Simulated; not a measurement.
# SnH4, r2SCAN: a self-consistent calculation at fixed positions

Program: an electronic-structure code (development build), plane waves with its own PAW datasets. The system is an isolated atom, molecule or cluster in a periodic box.

## Input

Lengths are in Å, energies in eV and positions fractional. Keys for the starting density, mixing and convergence are left out.

```yaml
crystal:
  lattice:
    - [13.078177, 0.0, 0.0]
    - [0.0, 12.881935, 0.0]
    - [0.0, 0.0, 12.924204]
  atoms:
    - { symbol: Sn, position: [0.510181942, 0.473537542, 0.466048391] }
    - { symbol: H, position: [0.398249736, 0.404316647, 0.448183815] }
    - { symbol: H, position: [0.601750264, 0.415040524, 0.410311114] }
    - { symbol: H, position: [0.496016103, 0.595683353, 0.402994318] }
    - { symbol: H, position: [0.530304638, 0.497438992, 0.597005682] }
kpoints:
  mp_grid: { grid: [1, 1, 1], shift: [0.0, 0.0, 0.0] }
magnetization:
  spin_polarized: false
scf:
  occupations: { method: methfessel_paxton, width: 0.0294 }
  lower_state_search: "off"
hamiltonian:
  pseudopotentials: { kind: paw }
  xc: r2scan
basis:
  ecutwfc: 500
```

## Result

- Free energy: -6100.8812 eV per cell, -1220.1762 eV per atom (its zero depends on the PAW datasets)
- Energy extrapolated to zero smearing: -6100.8812 eV per cell
- Valence electrons: 18
- k-points at the start of the run: 1
- Spin: not polarised

Electrons near each atom are the smooth valence density's integral over a sphere (radii in Å: Sn 1.40, H 0.66). The spheres may overlap, only waves up to 11 Å⁻¹ are summed, and the values aren't ionic charges.

| Atom | Electrons |
|---|---|
| Sn 1 | 12.61 |
| H 2 | 0.65 |
| H 3 | 0.72 |
| H 4 | 0.63 |
| H 5 | 0.65 |

Long-wave Fourier components of the smooth valence density, as its integral over the cell times exp(-iG·r), in electrons:

| h k l | d, Å | Re | Im |
|---|---|---|---|
| 1 0 0 | 13.078 | -17.0 | 1.00 |
| 0 0 1 | 12.924 | -16.5 | -3.70 |
| 0 1 0 | 12.882 | -16.7 | -2.72 |
| 1 0 1 | 9.193 | 15.8 | 2.56 |
| 1 0 -1 | 9.193 | 15.4 | -4.28 |
| 1 1 0 | 9.178 | 15.9 | 1.42 |
| 1 -1 0 | 9.178 | 15.7 | -3.40 |
| 0 1 1 | 9.124 | 14.8 | 5.89 |
| 0 1 -1 | 9.124 | 16.0 | -0.73 |
| 1 1 1 | 7.483 | -14.4 | -4.61 |
| 1 1 -1 | 7.483 | -15.0 | 1.71 |
| 1 -1 1 | 7.483 | -15.2 | 0.18 |
| 1 -1 -1 | 7.483 | -13.9 | 6.15 |
| 2 0 0 | 6.539 | 14.4 | -1.83 |

This state isn't known to be the ground state.
